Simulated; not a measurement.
# CuB2, a composed functional: a self-consistent calculation at fixed positions

Program: an electronic-structure code (development build), plane waves with its own PAW datasets. The cell is a known structure type with other elements put in, then strained and with its atoms displaced. It was generated, and needn't be a real material.

## Input

Lengths are in Å, energies in eV and positions fractional. Keys for the starting density, mixing and convergence are left out.

```yaml
crystal:
  lattice:
    - [1.49859, 2.588637, 0.001848]
    - [-1.489081, 2.583147, -0.000534]
    - [0.002394, 0.000763, 3.005351]
  atoms:
    - { symbol: Cu, position: [0.951658, 0.06688, 0.937562] }
    - { symbol: B, position: [0.317848, 0.26298, 0.404523] }
    - { symbol: B, position: [0.703127, 0.678465, 0.434521] }
kpoints:
  mp_grid: { grid: [7, 7, 6], shift: [0.0, 0.5, 0.0] }
magnetization:
  spin_polarized: false
scf:
  occupations: { method: fermi_dirac, width: 0.119 }
  lower_state_search: "off"
hamiltonian:
  pseudopotentials: { kind: paw }
  xc: { exchange: pbe, correlation: pbe }
basis:
  ecutwfc: 420
```

## Result

- Free energy: -6935.1841 eV per cell, -2311.7280 eV per atom (its zero depends on the PAW datasets)
- Energy extrapolated to zero smearing: -6935.1671 eV per cell
- Valence electrons: 25
- k-points at the start of the run: 148
- Spin: not polarised

Electrons near each atom are the smooth valence density's integral over a sphere (radii in Å: Cu 1.40, B 1.15). The spheres may overlap, only waves up to 11 Å⁻¹ are summed, and the values aren't ionic charges.

| Atom | Electrons |
|---|---|
| Cu 1 | 19.25 |
| B 2 | 3.58 |
| B 3 | 3.55 |

Long-wave Fourier components of the smooth valence density, as its integral over the cell times exp(-iG·r), in electrons:

| h k l | d, Å | Re | Im |
|---|---|---|---|
| 0 0 1 | 3.005 | 10.9 | 4.14 |
| 1 0 0 | 2.591 | 12.1 | 4.09 |
| 1 1 0 | 2.586 | 11.5 | -1.81 |
| 0 1 0 | 2.583 | 11.8 | -5.62 |
| 1 0 1 | 1.964 | 8.81 | 7.30 |
| 1 0 -1 | 1.961 | 11.5 | -1.19 |
| 1 1 1 | 1.961 | 11.6 | 3.60 |
| 0 1 -1 | 1.960 | 7.94 | -8.21 |
| 1 1 -1 | 1.960 | 10.6 | -5.78 |
| 0 1 1 | 1.958 | 11.2 | -0.27 |
| 0 0 2 | 1.503 | 6.26 | 6.36 |
| 2 1 0 | 1.496 | 8.47 | 1.60 |
| 1 -1 0 | 1.494 | 6.21 | 5.70 |
| 1 2 0 | 1.491 | 7.31 | -4.36 |

This state isn't known to be the ground state.
